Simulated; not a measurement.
# NaClF4, a composed functional: a self-consistent calculation at fixed positions

Program: an electronic-structure code (development build), plane waves with its own PAW datasets. The cell is a known structure type with other elements put in, then strained and with its atoms displaced. It was generated, and needn't be a real material.

## Input

Lengths are in Å, energies in eV and positions fractional. Keys for the starting density, mixing and convergence are left out.

```yaml
crystal:
  lattice:
    - [0.005012, 3.763562, 3.730273]
    - [3.794365, -0.093562, 3.828847]
    - [3.728574, 3.796345, -0.027771]
  atoms:
    - { symbol: Na, position: [0.495004, 0.487116, 0.496911] }
    - { symbol: Cl, position: [0.008614, 0.986296, 0.996686] }
    - { symbol: F, position: [0.141219, 0.126275, 0.129076] }
    - { symbol: F, position: [0.6063, 0.125711, 0.14076] }
    - { symbol: F, position: [0.115567, 0.137196, 0.617624] }
    - { symbol: F, position: [0.137967, 0.611019, 0.137711] }
kpoints:
  mp_grid: { grid: [3, 2, 3], shift: [0, 0, 0] }
magnetization:
  spin_polarized: false
scf:
  occupations: { method: fermi_dirac }
hamiltonian:
  pseudopotentials: { kind: paw }
  xc:
    exchange: pbe
    correlation: pbe
    exx: { coeff: 0.202, omega: 0.169 }
basis:
  ecutwfc: 420
```

## Result

The hybrid ran on the mesh above. Its free energy and density were then corrected to a 4×4×4 mesh, by adding the change that a PBE run showed between the two meshes.

- Free energy: -5787.7675 eV per cell, -964.6279 eV per atom (its zero depends on the PAW datasets)
- Valence electrons: 44
- k-points at the start of the run: 10
- Spin: not polarised

Electrons near each atom are the smooth valence density's integral over a sphere (radii in Å: Na 1.40, Cl 1.28, F 0.96). The spheres may overlap, only waves up to 11 Å⁻¹ are summed, and the values aren't ionic charges.

| Atom | Electrons |
|---|---|
| Na 1 | 8.02 |
| Cl 2 | 7.39 |
| F 3 | 6.75 |
| F 4 | 6.72 |
| F 5 | 6.75 |
| F 6 | 6.75 |

Long-wave Fourier components of the smooth valence density, as its integral over the cell times exp(-iG·r), in electrons:

| h k l | d, Å | Re | Im |
|---|---|---|---|
| 0 1 0 | 4.478 | 5.56 | -10.0 |
| 0 0 1 | 4.375 | 5.15 | -10.1 |
| 1 1 1 | 4.335 | 5.61 | 8.71 |
| 1 0 0 | 4.327 | 5.03 | -10.5 |
| 1 0 1 | 3.825 | 8.84 | 0.33 |
| 1 1 0 | 3.791 | 9.71 | 0.98 |
| 0 1 1 | 3.758 | 10.5 | 1.26 |
| 0 1 -1 | 2.738 | 9.44 | 0.95 |
| 1 -1 0 | 2.702 | 9.16 | -0.30 |
| 1 2 1 | 2.694 | 8.74 | 2.28 |
| 1 1 2 | 2.660 | 8.80 | 0.48 |
| 2 1 1 | 2.649 | 8.61 | 1.29 |
| 1 0 -1 | 2.645 | 9.08 | -1.72 |
| 1 -1 1 | 2.336 | -10.3 | 6.09 |

This state isn't known to be the ground state.
